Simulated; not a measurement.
# CoSc3C4, PBEsol: a self-consistent calculation at fixed positions

Program: an electronic-structure code (development build), plane waves with its own PAW datasets. The cell is strained, with displaced atoms. It was generated, and needn't be a real material.

## Input

Lengths are in Å, energies in eV and positions fractional. Keys for the starting density, mixing and convergence are left out.

```yaml
crystal:
  lattice:
    - [-0.009531, 4.427587, 0.042357]
    - [3.362696, -0.007403, 0.017275]
    - [1.646076, 2.151991, -5.93972]
  atoms:
    - { symbol: Co, position: [0.015506, 0.495754, 0.001451] }
    - { symbol: Sc, position: [0.493084, 0.972496, 0.015702] }
    - { symbol: Sc, position: [0.792176, 0.766287, 0.364497] }
    - { symbol: Sc, position: [0.179799, 0.199627, 0.633721] }
    - { symbol: C, position: [0.460421, 0.626703, 0.747832] }
    - { symbol: C, position: [0.787738, 0.646574, 0.724214] }
    - { symbol: C, position: [0.526579, 0.384163, 0.247843] }
    - { symbol: C, position: [0.194229, 0.308764, 0.251315] }
kpoints:
  mp_grid: { grid: [4, 6, 3], shift: [0.5, 0.5, 0.0] }
magnetization:
  spin_polarized: false
scf:
  occupations: { method: fermi_dirac }
  lower_state_search: "off"
hamiltonian:
  pseudopotentials: { kind: paw }
  xc: pbesol
basis:
  ecutwfc: 420
```

## Result

- Free energy: -12417.3798 eV per cell, -1552.1725 eV per atom (its zero depends on the PAW datasets)
- Energy extrapolated to zero smearing: -12417.3169 eV per cell
- Valence electrons: 66
- k-points at the start of the run: 36
- Spin: not polarised

Electrons near each atom are the smooth valence density's integral over a sphere (radii in Å: Co 1.39, Sc 1.40, C 1.06). The spheres may overlap, only waves up to 11 Å⁻¹ are summed, and the values aren't ionic charges.

| Atom | Electrons |
|---|---|
| Co 1 | 17.14 |
| Sc 2 | 10.06 |
| Sc 3 | 10.01 |
| Sc 4 | 9.86 |
| C 5 | 4.16 |
| C 6 | 4.11 |
| C 7 | 4.10 |
| C 8 | 4.06 |

Long-wave Fourier components of the smooth valence density, as its integral over the cell times exp(-iG·r), in electrons:

| h k l | d, Å | Re | Im |
|---|---|---|---|
| 0 0 1 | 5.968 | 12.0 | -1.22 |
| 1 0 0 | 4.177 | 7.76 | -1.41 |
| 1 0 1 | 4.125 | 9.30 | -1.10 |
| 0 1 0 | 3.245 | -9.71 | 0.96 |
| 0 1 1 | 3.228 | -5.87 | 0.34 |
| 1 0 -1 | 2.988 | -2.22 | -3.17 |
| 0 0 2 | 2.984 | 8.08 | -2.32 |
| 1 0 2 | 2.931 | -1.96 | -1.51 |
| 1 -1 0 | 2.683 | -0.78 | 1.92 |
| 1 1 1 | 2.672 | -3.42 | 2.80 |
| 0 1 -1 | 2.581 | -9.37 | 0.20 |
| 0 1 2 | 2.555 | -11.5 | -0.82 |
| 1 1 0 | 2.457 | -25.3 | -2.79 |
| 1 -1 -1 | 2.451 | -21.9 | 2.29 |

This state isn't known to be the ground state.
